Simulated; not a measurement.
# H3LaV, PBE: a self-consistent calculation at fixed positions

Program: an electronic-structure code (development build), plane waves with its own PAW datasets. The cell is a known structure type with other elements put in, at an estimated volume. It was generated, and needn't be a real material.

## Input

Lengths are in Å, energies in eV and positions fractional. Keys for the starting density, mixing and convergence are left out.

```yaml
crystal:
  lattice:
    - [3.804839, 0.0, 0.0]
    - [0.0, 3.804839, 0.0]
    - [0.0, 0.0, 3.804839]
  atoms:
    - { symbol: H, position: [0.5, 0.5, 0.0] }
    - { symbol: H, position: [0.0, 0.5, 0.5] }
    - { symbol: H, position: [0.5, 0.0, 0.5] }
    - { symbol: La, position: [0.0, 0.0, 0.0] }
    - { symbol: V, position: [0.5, 0.5, 0.5] }
kpoints:
  mp_grid: { grid: [5, 5, 5], shift: [0.0, 0.0, 0.0] }
magnetization:
  spin_polarized: false
scf:
  occupations: { method: gaussian, width: 0.0265 }
  lower_state_search: "off"
hamiltonian:
  pseudopotentials: { kind: paw }
  xc: pbe
basis:
  ecutwfc: 420
```

## Result

- Free energy: -9211.1895 eV per cell, -1842.2379 eV per atom (its zero depends on the PAW datasets)
- Energy extrapolated to zero smearing: -9211.1879 eV per cell
- Valence electrons: 27
- k-points at the start of the run: 10
- Spin: not polarised

Electrons near each atom are the smooth valence density's integral over a sphere (radii in Å: H 0.66, La 1.40, V 1.40). The spheres may overlap, only waves up to 11 Å⁻¹ are summed, and the values aren't ionic charges.

| Atom | Electrons |
|---|---|
| H 1 | 0.68 |
| H 2 | 0.68 |
| H 3 | 0.68 |
| La 4 | 8.28 |
| V 5 | 12.28 |

Long-wave Fourier components of the smooth valence density, as its integral over the cell times exp(-iG·r), in electrons:

| h k l | d, Å | Re | Im |
|---|---|---|---|
| 0 0 1 | 3.805 | -4.85 | 0.00 |
| 0 1 0 | 3.805 | -4.85 | 0.00 |
| 1 0 0 | 3.805 | -4.85 | 0.00 |
| 0 1 1 | 2.690 | 10.3 | 0.00 |
| 0 1 -1 | 2.690 | 10.3 | 0.00 |
| 1 0 1 | 2.690 | 10.3 | 0.00 |
| 1 0 -1 | 2.690 | 10.3 | 0.00 |
| 1 1 0 | 2.690 | 10.3 | 0.00 |
| 1 -1 0 | 2.690 | 10.3 | 0.00 |
| 1 1 1 | 2.197 | -2.86 | 0.00 |
| 1 1 -1 | 2.197 | -2.86 | 0.00 |
| 1 -1 1 | 2.197 | -2.86 | 0.00 |
| 1 -1 -1 | 2.197 | -2.86 | 0.00 |
| 0 0 2 | 1.902 | 7.71 | 0.00 |

This state isn't known to be the ground state.
